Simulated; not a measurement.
# Zn2Si2Eu2, PBE: a self-consistent calculation at fixed positions

Program: an electronic-structure code (development build), plane waves with its own PAW datasets. The cell is strained, with displaced atoms. It was generated, and needn't be a real material.

## Input

Lengths are in Å, energies in eV and positions fractional. Keys for the starting density, mixing and convergence are left out.

```yaml
crystal:
  lattice:
    - [2.203048, 3.857676, -0.020857]
    - [-2.212863, 3.863343, -0.017998]
    - [-0.005724, -0.044929, 8.959858]
  atoms:
    - { symbol: Zn, position: [0.337856, 0.390158, 0.271205] }
    - { symbol: Zn, position: [0.595852, 0.760562, 0.72492] }
    - { symbol: Si, position: [0.364205, 0.315879, 0.748511] }
    - { symbol: Si, position: [0.653919, 0.747589, 0.26089] }
    - { symbol: Eu, position: [0.957359, 0.047965, 0.003124] }
    - { symbol: Eu, position: [0.003088, 0.980075, 0.478317] }
kpoints:
  mp_grid: { grid: [5, 5, 2], shift: [0.0, 0.0, 0.5] }
magnetization:
  spin_polarized: true
scf:
  occupations: { method: methfessel_paxton, width: 0.252 }
hamiltonian:
  pseudopotentials: { kind: paw }
  xc: pbe
basis:
  ecutwfc: 420
```

## Result

- Free energy: -25444.3223 eV per cell, -4240.7204 eV per atom (its zero depends on the PAW datasets)
- Energy extrapolated to zero smearing: -25444.3504 eV per cell
- Valence electrons: 66
- k-points at the start of the run: 25
- Spin: collinear
- Total spin moment of the cell: about 14.1 μB

Electrons near each atom are the smooth valence density's integral over a sphere (radii in Å: Zn 1.40, Si 1.40, Eu 1.40). The spheres may overlap, only waves up to 11 Å⁻¹ are summed, and the values aren't ionic charges. The spin moments are the program's own, from other spheres that don't overlap.

| Atom | Electrons | Spin moment, μB |
|---|---|---|
| Zn 1 | 11.31 | 0.02 |
| Zn 2 | 11.35 | 0.00 |
| Si 3 | 3.28 | -0.04 |
| Si 4 | 3.24 | -0.04 |
| Eu 5 | 14.70 | 6.81 |
| Eu 6 | 14.77 | 6.71 |

Long-wave Fourier components of the smooth valence density, as its integral over the cell times exp(-iG·r), in electrons:

| h k l | d, Å | Re | Im |
|---|---|---|---|
| 0 0 1 | 8.960 | -3.47 | -2.46 |
| 0 0 2 | 4.480 | 1.05 | 2.76 |
| 1 1 0 | 3.860 | 13.7 | 3.47 |
| 0 1 0 | 3.837 | 15.2 | 1.60 |
| 1 0 0 | 3.829 | 7.70 | 0.30 |
| 1 1 -1 | 3.558 | -12.5 | 3.89 |
| 0 1 -1 | 3.532 | 12.0 | -10.7 |
| 1 1 1 | 3.532 | 15.1 | -6.98 |
| 1 0 -1 | 3.529 | 11.8 | 7.82 |
| 0 1 1 | 3.523 | -10.9 | -0.12 |
| 1 0 1 | 3.513 | -8.63 | -1.27 |
| 0 0 3 | 2.986 | 8.14 | -4.22 |
| 1 1 -2 | 2.939 | 30.3 | -4.82 |
| 0 1 -2 | 2.920 | 20.7 | -4.84 |

This state isn't known to be the ground state.
